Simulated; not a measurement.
# Cs2Co2Cl6, r2SCAN: a self-consistent calculation at fixed positions

Program: an electronic-structure code (development build), plane waves with its own PAW datasets. The cell is a known structure type with other elements put in, at an estimated volume. It was generated, and needn't be a real material.

## Input

Lengths are in Å, energies in eV and positions fractional. Keys for the starting density, mixing and convergence are left out.

```yaml
crystal:
  lattice:
    - [3.6129172, 6.25775377, 0.0]
    - [-3.6129172, 6.25775377, 0.0]
    - [0.0, 0.0, 5.99758953]
  atoms:
    - { symbol: Cs, position: [0.3333, 0.3334, 0.75] }
    - { symbol: Cs, position: [0.6666, 0.6667, 0.25] }
    - { symbol: Co, position: [0.0, 0.0, 0.0] }
    - { symbol: Co, position: [0.0, 0.0, 0.5] }
    - { symbol: Cl, position: [0.15432, 0.15432, 0.25] }
    - { symbol: Cl, position: [0.84568, 0.30864, 0.75] }
    - { symbol: Cl, position: [0.69136, 0.15432, 0.25] }
    - { symbol: Cl, position: [0.84568, 0.84568, 0.75] }
    - { symbol: Cl, position: [0.15432, 0.69136, 0.25] }
    - { symbol: Cl, position: [0.30864, 0.84568, 0.75] }
kpoints:
  mp_grid: { grid: [3, 3, 3], shift: [0.0, 0.0, 0.0] }
magnetization:
  spin_polarized: false
scf:
  occupations: { method: gaussian, width: 0.0578 }
  lower_state_search: "off"
hamiltonian:
  pseudopotentials: { kind: paw }
  xc: r2scan
basis:
  ecutwfc: 500
```

## Result

- Free energy: -28148.9337 eV per cell, -2814.8934 eV per atom (its zero depends on the PAW datasets)
- Energy extrapolated to zero smearing: -28148.9141 eV per cell
- Valence electrons: 94
- k-points at the start of the run: 8
- Spin: not polarised

Electrons near each atom are the smooth valence density's integral over a sphere (radii in Å: Cs 1.40, Co 1.39, Cl 1.28). The spheres may overlap, only waves up to 11 Å⁻¹ are summed, and the values aren't ionic charges.

| Atom | Electrons |
|---|---|
| Cs 1 | 6.69 |
| Cs 2 | 6.69 |
| Co 3 | 16.29 |
| Co 4 | 16.29 |
| Cl 5 | 6.23 |
| Cl 6 | 6.23 |
| Cl 7 | 6.23 |
| Cl 8 | 6.23 |
| Cl 9 | 6.23 |
| Cl 10 | 6.23 |

Long-wave Fourier components of the smooth valence density, as its integral over the cell times exp(-iG·r), in electrons:

| h k l | d, Å | Re | Im |
|---|---|---|---|
| 0 1 0 | 6.258 | 33.8 | 0.00 |
| 1 0 0 | 6.258 | 33.8 | 0.00 |
| 1 1 0 | 6.258 | 33.8 | 0.00 |
| 0 1 1 | 4.330 | 1.55 | 0.00 |
| 0 1 -1 | 4.330 | -1.55 | 0.00 |
| 1 0 1 | 4.330 | 1.55 | 0.00 |
| 1 0 -1 | 4.330 | -1.55 | 0.00 |
| 1 1 1 | 4.330 | -1.55 | 0.00 |
| 1 1 -1 | 4.330 | 1.55 | 0.00 |
| 1 -1 0 | 3.613 | 26.8 | 0.01 |
| 1 2 0 | 3.613 | 26.8 | 0.00 |
| 2 1 0 | 3.613 | 26.8 | 0.00 |
| 0 2 0 | 3.129 | 11.4 | 0.00 |
| 2 0 0 | 3.129 | 11.4 | 0.00 |

This state isn't known to be the ground state.
